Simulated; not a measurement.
# NC6H7, a composed functional: a self-consistent calculation at fixed positions

Program: an electronic-structure code (development build), plane waves with its own PAW datasets. The system is an isolated atom, molecule or cluster in a periodic box.

## Input

Lengths are in Å, energies in eV and positions fractional. Keys for the starting density, mixing and convergence are left out.

```yaml
crystal:
  lattice:
    - [13.616703, 0.0, 0.0]
    - [0.0, 9.672253, 0.0]
    - [0.0, 0.0, 12.141343]
  atoms:
    - { symbol: "N", position: [0.5713094, 0.413316158, 0.603144939] }
    - { symbol: C, position: [0.630904581, 0.421511688, 0.51228478] }
    - { symbol: C, position: [0.591776932, 0.439423841, 0.41284307] }
    - { symbol: C, position: [0.488793163, 0.465608523, 0.407447787] }
    - { symbol: C, position: [0.421142339, 0.4640414, 0.501048568] }
    - { symbol: C, position: [0.474424489, 0.432619072, 0.602946978] }
    - { symbol: C, position: [0.315658288, 0.478914811, 0.497162722] }
    - { symbol: H, position: [0.709464091, 0.409019611, 0.516675632] }
    - { symbol: H, position: [0.634234054, 0.454307726, 0.340131792] }
    - { symbol: H, position: [0.455094233, 0.488762702, 0.325840484] }
    - { symbol: H, position: [0.432445994, 0.428488634, 0.674159516] }
    - { symbol: H, position: [0.294452946, 0.421177906, 0.424284738] }
    - { symbol: H, position: [0.298305582, 0.590980389, 0.486125314] }
    - { symbol: H, position: [0.290535909, 0.440730864, 0.574425956] }
kpoints:
  mp_grid: { grid: [1, 1, 1], shift: [0.0, 0.0, 0.0] }
magnetization:
  spin_polarized: false
scf:
  occupations: { method: gaussian, width: 0.0823 }
  lower_state_search: "off"
hamiltonian:
  pseudopotentials: { kind: paw }
  xc:
    exchange: { pbe: { weight: 1.0, kappa: 1.216, mu: 0.1971 } }
    correlation: { pbe: { weight: 1.0, beta: 0.0648 } }
basis:
  ecutwfc: 420
```

## Result

- Free energy: -1998.6013 eV per cell, -142.7572 eV per atom (its zero depends on the PAW datasets)
- Energy extrapolated to zero smearing: -1998.6013 eV per cell
- Valence electrons: 36
- k-points at the start of the run: 1
- Spin: not polarised

Electrons near each atom are the smooth valence density's integral over a sphere (radii in Å: N 1.02, C 1.06, H 0.66). The spheres may overlap, only waves up to 11 Å⁻¹ are summed, and the values aren't ionic charges.

| Atom | Electrons |
|---|---|
| N 1 | 5.42 |
| C 2 | 4.88 |
| C 3 | 4.79 |
| C 4 | 4.49 |
| C 5 | 4.60 |
| C 6 | 4.79 |
| C 7 | 4.76 |
| H 8 | 0.89 |
| H 9 | 0.90 |
| H 10 | 0.85 |
| H 11 | 0.95 |
| H 12 | 0.88 |
| H 13 | 0.84 |
| H 14 | 0.91 |

Long-wave Fourier components of the smooth valence density, as its integral over the cell times exp(-iG·r), in electrons:

| h k l | d, Å | Re | Im |
|---|---|---|---|
| 1 0 0 | 13.617 | -26.6 | -0.89 |
| 0 0 1 | 12.141 | -30.2 | 0.72 |
| 0 1 0 | 9.672 | -31.6 | -11.0 |
| 1 0 1 | 9.062 | 21.9 | 0.46 |
| 1 0 -1 | 9.062 | 21.6 | 2.12 |
| 1 1 0 | 7.885 | 25.6 | 9.93 |
| 1 -1 0 | 7.885 | 21.2 | -7.23 |
| 0 1 1 | 7.565 | 28.0 | 8.83 |
| 0 1 -1 | 7.565 | 24.9 | 9.24 |
| 2 0 0 | 6.808 | 8.84 | -2.15 |
| 1 1 1 | 6.613 | -22.7 | -8.19 |
| 1 1 -1 | 6.613 | -19.3 | -8.99 |
| 1 -1 1 | 6.613 | -16.0 | 5.56 |
| 1 -1 -1 | 6.613 | -18.3 | 5.01 |

This state isn't known to be the ground state.
